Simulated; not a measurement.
# NaRu2Rh, r2SCAN: a self-consistent calculation at fixed positions

Program: an electronic-structure code (development build), plane waves with its own PAW datasets. The cell is a known structure type with other elements put in, then strained and with its atoms displaced. It was generated, and needn't be a real material.

## Input

Lengths are in Å, energies in eV and positions fractional. Keys for the starting density, mixing and convergence are left out.

```yaml
crystal:
  lattice:
    - [3.364969, 0.032168, 0.019448]
    - [-1.654626, 3.056833, -0.012917]
    - [0.013928, -2.05477, 5.62451]
  atoms:
    - { symbol: Na, position: [0.01848, 0.010137, 0.005755] }
    - { symbol: Ru, position: [0.236138, 0.470988, 0.705791] }
    - { symbol: Ru, position: [0.758551, 0.542739, 0.297642] }
    - { symbol: Rh, position: [0.458356, 0.99386, 0.499499] }
kpoints:
  mp_grid: { grid: [6, 6, 3], shift: [0.5, 0.0, 0.5] }
magnetization:
  spin_polarized: false
scf:
  occupations: { method: gaussian, width: 0.1289 }
  lower_state_search: "off"
hamiltonian:
  pseudopotentials: { kind: paw }
  xc: r2scan
basis:
  ecutwfc: 500
```

## Result

- Free energy: -19678.1655 eV per cell, -4919.5414 eV per atom (its zero depends on the PAW datasets)
- Energy extrapolated to zero smearing: -19678.1439 eV per cell
- Valence electrons: 58
- k-points at the start of the run: 54
- Spin: not polarised

Electrons near each atom are the smooth valence density's integral over a sphere (radii in Å: Na 1.40, Ru 1.40, Rh 1.40). The spheres may overlap, only waves up to 11 Å⁻¹ are summed, and the values aren't ionic charges.

| Atom | Electrons |
|---|---|
| Na 1 | 8.84 |
| Ru 2 | 15.65 |
| Ru 3 | 15.67 |
| Rh 4 | 17.46 |

Long-wave Fourier components of the smooth valence density, as its integral over the cell times exp(-iG·r), in electrons:

| h k l | d, Å | Re | Im |
|---|---|---|---|
| 0 0 1 | 5.622 | -14.5 | -0.25 |
| 0 1 -1 | 3.024 | -2.88 | -0.60 |
| 1 0 0 | 2.934 | -2.28 | -3.42 |
| 0 1 0 | 2.885 | -1.44 | 0.78 |
| 1 -1 0 | 2.880 | -0.68 | -2.43 |
| 0 0 2 | 2.811 | 1.33 | -0.07 |
| 1 0 -1 | 2.797 | -1.65 | 1.59 |
| 1 -1 1 | 2.776 | -1.80 | 0.82 |
| 0 1 -2 | 2.486 | 29.8 | 0.01 |
| 1 0 1 | 2.441 | 28.8 | 1.45 |
| 1 -1 -1 | 2.393 | 27.8 | 2.70 |
| 0 1 1 | 2.269 | 4.86 | -1.28 |
| 1 -1 2 | 2.224 | 3.88 | -2.24 |
| 1 0 -2 | 2.221 | 5.01 | -1.94 |

This state isn't known to be the ground state.
